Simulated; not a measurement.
# Bi8Rh4, r2SCAN: a self-consistent calculation at fixed positions

Program: an electronic-structure code (development build), plane waves with its own PAW datasets. The cell is a slab in vacuum. It was generated, and needn't be a real material.

## Input

Lengths are in Å, energies in eV and positions fractional. Keys for the starting density, mixing and convergence are left out.

```yaml
crystal:
  lattice:
    - [7.139044, 0.0, 0.0]
    - [1.73942, -7.085848, 0.0]
    - [0.0, 0.0, 20.19813199]
  atoms:
    - { symbol: Bi, position: [0.619574, 0.076471, 0.420831] }
    - { symbol: Bi, position: [0.100101, 0.195267, 0.57844714] }
    - { symbol: Bi, position: [0.11939, 0.101525, 0.42153514] }
    - { symbol: Bi, position: [0.592411, 0.140903, 0.57916901] }
    - { symbol: Bi, position: [0.986807, 0.590572, 0.42832328] }
    - { symbol: Bi, position: [0.717061, 0.698207, 0.56644035] }
    - { symbol: Bi, position: [0.466908, 0.585368, 0.42268835] }
    - { symbol: Bi, position: [0.208342, 0.654852, 0.57233923] }
    - { symbol: Rh, position: [0.7519, 0.353149, 0.47913957] }
    - { symbol: Rh, position: [0.928644, 0.927899, 0.51250279] }
    - { symbol: Rh, position: [0.296278, 0.357888, 0.48927396] }
    - { symbol: Rh, position: [0.389477, 0.915823, 0.50568011] }
kpoints:
  mp_grid: { grid: [3, 3, 1], shift: [0.0, 0.5, 0.0] }
magnetization:
  spin_polarized: false
scf:
  occupations: { method: cold, width: 0.2899 }
  lower_state_search: "off"
hamiltonian:
  pseudopotentials: { kind: paw }
  xc: r2scan
efield:
  axis: 3
  dipole_correction: true
basis:
  ecutwfc: 500
```

## Result

- Free energy: -124950.2100 eV per cell, -10412.5175 eV per atom (its zero depends on the PAW datasets)
- Energy extrapolated to zero smearing: -124950.2115 eV per cell
- Valence electrons: 188
- k-points at the start of the run: 5
- Spin: not polarised

Electrons near each atom are the smooth valence density's integral over a sphere (radii in Å: Bi 1.40, Rh 1.40). The spheres may overlap, only waves up to 11 Å⁻¹ are summed, and the values aren't ionic charges.

| Atom | Electrons |
|---|---|
| Bi 1 | 12.84 |
| Bi 2 | 12.81 |
| Bi 3 | 12.86 |
| Bi 4 | 12.83 |
| Bi 5 | 12.82 |
| Bi 6 | 12.84 |
| Bi 7 | 12.90 |
| Bi 8 | 12.84 |
| Rh 9 | 16.27 |
| Rh 10 | 16.33 |
| Rh 11 | 16.42 |
| Rh 12 | 16.32 |

Long-wave Fourier components of the smooth valence density, as its integral over the cell times exp(-iG·r), in electrons:

| h k l | d, Å | Re | Im |
|---|---|---|---|
| 0 0 1 | 20.198 | -172 | -2.27 |
| 0 0 2 | 10.099 | 130 | 3.82 |
| 0 1 0 | 7.086 | 9.22 | -9.16 |
| 1 0 0 | 6.933 | -1.61 | -4.47 |
| 0 0 3 | 6.733 | -75.2 | -4.31 |
| 0 1 1 | 6.686 | -11.3 | 12.4 |
| 0 1 -1 | 6.686 | -5.76 | 4.18 |
| 1 0 1 | 6.558 | 2.15 | 5.58 |
| 1 0 -1 | 6.558 | 0.81 | 2.68 |
| 0 1 2 | 5.801 | 12.5 | -13.7 |
| 0 1 -2 | 5.801 | 0.98 | 1.72 |
| 1 0 2 | 5.716 | -2.37 | -5.76 |
| 1 0 -2 | 5.716 | -0.01 | -0.79 |
| 1 1 0 | 5.678 | -0.82 | 5.51 |

This state isn't known to be the ground state.
